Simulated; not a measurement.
# BaPHSn, a composed functional: a self-consistent calculation at fixed positions

Program: an electronic-structure code (development build), plane waves with its own PAW datasets. The cell is a known structure type with other elements put in, then strained and with its atoms displaced. It was generated, and needn't be a real material.

## Input

Lengths are in Å, energies in eV and positions fractional. Keys for the starting density, mixing and convergence are left out.

```yaml
crystal:
  lattice:
    - [4.480968, -0.045503, 0.02213]
    - [-2.279891, 3.920445, 0.006829]
    - [0.025717, 0.024012, 5.105012]
  atoms:
    - { symbol: Ba, position: [0.956444, 0.985288, 0.999718] }
    - { symbol: P, position: [0.65558, 0.324154, 0.503334] }
    - { symbol: H, position: [0.658993, 0.328128, 0.873498] }
    - { symbol: Sn, position: [0.367869, 0.671631, 0.469667] }
kpoints:
  mp_grid: { grid: [5, 5, 4], shift: [0.0, 0.0, 0.5] }
magnetization:
  spin_polarized: false
scf:
  occupations: { method: methfessel_paxton, width: 0.1177 }
  lower_state_search: "off"
hamiltonian:
  pseudopotentials: { kind: paw }
  xc: { exchange: { rpbe: 0.77, rpw86: 0.23 }, correlation: lda }
basis:
  ecutwfc: 420
```

## Result

- Free energy: -12926.2894 eV per cell, -3231.5724 eV per atom (its zero depends on the PAW datasets)
- Energy extrapolated to zero smearing: -12926.2896 eV per cell
- Valence electrons: 30
- k-points at the start of the run: 50
- Spin: not polarised

Electrons near each atom are the smooth valence density's integral over a sphere (radii in Å: Ba 1.40, P 1.39, H 0.66, Sn 1.40). The spheres may overlap, only waves up to 11 Å⁻¹ are summed, and the values aren't ionic charges.

| Atom | Electrons |
|---|---|
| Ba 1 | 7.42 |
| P 2 | 4.55 |
| H 3 | 0.66 |
| Sn 4 | 12.46 |

Long-wave Fourier components of the smooth valence density, as its integral over the cell times exp(-iG·r), in electrons:

| h k l | d, Å | Re | Im |
|---|---|---|---|
| 0 0 1 | 5.105 | -7.45 | -1.45 |
| 1 -1 0 | 3.919 | -0.14 | 7.15 |
| 0 1 0 | 3.897 | -1.37 | 6.00 |
| 1 0 0 | 3.850 | -3.94 | -2.96 |
| 1 -1 1 | 3.115 | 9.06 | -5.63 |
| 0 1 1 | 3.112 | 10.1 | -5.17 |
| 1 -1 -1 | 3.102 | 5.00 | -6.22 |
| 1 0 1 | 3.094 | 8.18 | 6.76 |
| 0 1 -1 | 3.083 | 6.17 | -6.21 |
| 1 0 -1 | 3.054 | 11.3 | 5.06 |
| 0 0 2 | 2.552 | 10.0 | 3.16 |
| 1 -2 0 | 2.268 | 9.09 | -0.84 |
| 2 -1 0 | 2.240 | 8.25 | -1.59 |
| 1 1 0 | 2.228 | 8.50 | -0.80 |

This state isn't known to be the ground state.
